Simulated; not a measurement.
# Sb2Na2Ti2O, PBE +U: a self-consistent calculation at fixed positions

Program: an electronic-structure code (development build), plane waves with its own PAW datasets. The cell is strained, with displaced atoms. It was generated, and needn't be a real material.

## Input

Lengths are in Å, energies in eV and positions fractional. Keys for the starting density, mixing and convergence are left out.

```yaml
crystal:
  lattice:
    - [0.037369, 4.065248, -0.033138]
    - [4.041732, 0.037369, -0.01985]
    - [2.079126, 2.117374, -8.003398]
  atoms:
    - { symbol: Sb, position: [0.110171, 0.125579, 0.760977], spin: 0.6 }
    - { symbol: Sb, position: [0.875217, 0.868222, 0.244701], spin: 0.6 }
    - { symbol: Na, position: [0.310939, 0.304947, 0.364044], spin: 0.6 }
    - { symbol: Na, position: [0.69051, 0.691265, 0.639189], spin: 0.6 }
    - { symbol: Ti, position: [0.503242, 0.983631, 1.3e-05], spin: -2.0 }
    - { symbol: Ti, position: [0.990797, 0.505299, 0.000523], spin: -2.0 }
    - { symbol: O, position: [0.50796, 0.507132, 0.005774], spin: 0.6 }
kpoints:
  mp_grid: { grid: [5, 5, 3], shift: [0.0, 0.0, 0.0] }
magnetization:
  spin_polarized: true
scf:
  occupations: { method: fermi_dirac }
  lower_state_search: "off"
hamiltonian:
  pseudopotentials: { kind: paw }
  xc: pbe
  hubbard:
    projectors: all-electron-ortho-atomic
    sites:
      - { species: Ti, l: d, u_eff: 5.29 }
      - { species: O, l: p, u_eff: 0.0 }
    v: [{ species: [Ti, O], l: [d, p], v: 0.95, r_cut: 2.297 }]
basis:
  ecutwfc: 420
```

## Result

- Free energy: -21505.2838 eV per cell, -3072.1834 eV per atom (its zero depends on the PAW datasets)
- Valence electrons: 78
- Spin: collinear
- Total spin moment of the cell: about -2.2 μB

Electrons near each atom are the smooth valence density's integral over a sphere (radii in Å: Sb 1.40, Na 1.40, Ti 1.40, O 0.95). The spheres may overlap, only waves up to 11 Å⁻¹ are summed, and the values aren't ionic charges. The spin moments are the program's own, from other spheres that don't overlap.

| Atom | Electrons | Spin moment, μB |
|---|---|---|
| Sb 1 | 13.44 | 0.08 |
| Sb 2 | 13.41 | 0.09 |
| Na 3 | 8.36 | 0.01 |
| Na 4 | 8.36 | 0.01 |
| Ti 5 | 11.30 | -0.76 |
| Ti 6 | 11.26 | -0.79 |
| O 7 | 5.83 | 0.06 |

Long-wave Fourier components of the smooth valence density, as its integral over the cell times exp(-iG·r), in electrons:

| h k l | d, Å | Re | Im |
|---|---|---|---|
| 0 0 1 | 7.976 | 18.1 | -0.16 |
| 0 0 2 | 3.988 | -1.58 | 0.40 |
| 1 0 1 | 3.954 | 3.67 | 1.65 |
| 0 1 1 | 3.926 | 4.37 | 1.67 |
| 1 0 0 | 3.923 | 5.68 | 1.71 |
| 0 1 0 | 3.908 | 4.86 | 1.66 |
| 1 0 2 | 3.255 | -3.92 | 0.69 |
| 0 1 2 | 3.232 | -2.80 | 1.75 |
| 1 0 -1 | 3.204 | -3.56 | 0.01 |
| 0 1 -1 | 3.203 | -4.70 | 0.88 |
| 1 1 1 | 2.892 | 20.5 | -0.54 |
| 1 -1 0 | 2.840 | 20.4 | 0.44 |
| 1 1 2 | 2.735 | -15.0 | -1.27 |
| 1 1 0 | 2.703 | -18.2 | -1.18 |

This state isn't known to be the ground state.
